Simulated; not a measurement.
# FeF6Rb2Na, r2SCAN: a self-consistent calculation at fixed positions

Program: an electronic-structure code (development build), plane waves with its own PAW datasets. The cell is strained, with displaced atoms. It was generated, and needn't be a real material.

## Input

Lengths are in Å, energies in eV and positions fractional. Keys for the starting density, mixing and convergence are left out.

```yaml
crystal:
  lattice:
    - [0.002808, 4.290567, 4.242527]
    - [4.271218, 0.004031, 4.241304]
    - [4.278725, 4.296851, -0.003476]
  atoms:
    - { symbol: Fe, position: [0.991989, 0.014101, 0.985255] }
    - { symbol: F, position: [0.77473, 0.226771, 0.237874] }
    - { symbol: F, position: [0.200565, 0.795292, 0.248728] }
    - { symbol: F, position: [0.213838, 0.752158, 0.77825] }
    - { symbol: F, position: [0.78005, 0.232222, 0.793144] }
    - { symbol: F, position: [0.224438, 0.23556, 0.765121] }
    - { symbol: F, position: [0.778561, 0.785399, 0.203124] }
    - { symbol: Rb, position: [0.235, 0.24007, 0.258363] }
    - { symbol: Rb, position: [0.749447, 0.756996, 0.747264] }
    - { symbol: Na, position: [0.493917, 0.488715, 0.489933] }
kpoints:
  mp_grid: { grid: [4, 4, 4], shift: [0.0, 0.0, 0.0] }
magnetization:
  spin_polarized: false
scf:
  occupations: { method: tetrahedron }
  lower_state_search: "off"
hamiltonian:
  pseudopotentials: { kind: paw }
  xc: r2scan
basis:
  ecutwfc: 500
```

## Result

- Free energy: -17398.2753 eV per cell, -1739.8275 eV per atom (its zero depends on the PAW datasets)
- Valence electrons: 85
- k-points at the start of the run: 36
- Spin: not polarised

Electrons near each atom are the smooth valence density's integral over a sphere (radii in Å: Fe 1.40, F 0.96, Rb 1.40, Na 1.40). The spheres may overlap, only waves up to 11 Å⁻¹ are summed, and the values aren't ionic charges.

| Atom | Electrons |
|---|---|
| Fe 1 | 16.54 |
| F 2 | 6.72 |
| F 3 | 6.71 |
| F 4 | 6.70 |
| F 5 | 6.78 |
| F 6 | 6.73 |
| F 7 | 6.73 |
| Rb 8 | 7.47 |
| Rb 9 | 7.47 |
| Na 10 | 8.36 |

Long-wave Fourier components of the smooth valence density, as its integral over the cell times exp(-iG·r), in electrons:

| h k l | d, Å | Re | Im |
|---|---|---|---|
| 0 0 1 | 4.937 | 11.3 | 0.64 |
| 1 1 1 | 4.931 | 9.47 | -1.03 |
| 1 0 0 | 4.927 | 14.3 | 0.60 |
| 0 1 0 | 4.925 | 12.1 | -1.96 |
| 1 0 1 | 4.292 | 22.1 | 4.04 |
| 0 1 1 | 4.274 | 21.1 | -1.34 |
| 1 1 0 | 4.244 | 21.9 | 1.51 |
| 1 1 2 | 3.032 | 16.0 | 7.79 |
| 1 -1 0 | 3.025 | 16.7 | 1.17 |
| 0 1 -1 | 3.018 | 16.4 | 0.78 |
| 2 1 1 | 3.017 | 16.3 | 5.10 |
| 1 0 -1 | 3.013 | 16.2 | 2.25 |
| 1 2 1 | 3.010 | 15.2 | -1.88 |
| 1 0 2 | 2.587 | 1.79 | 2.80 |

This state isn't known to be the ground state.
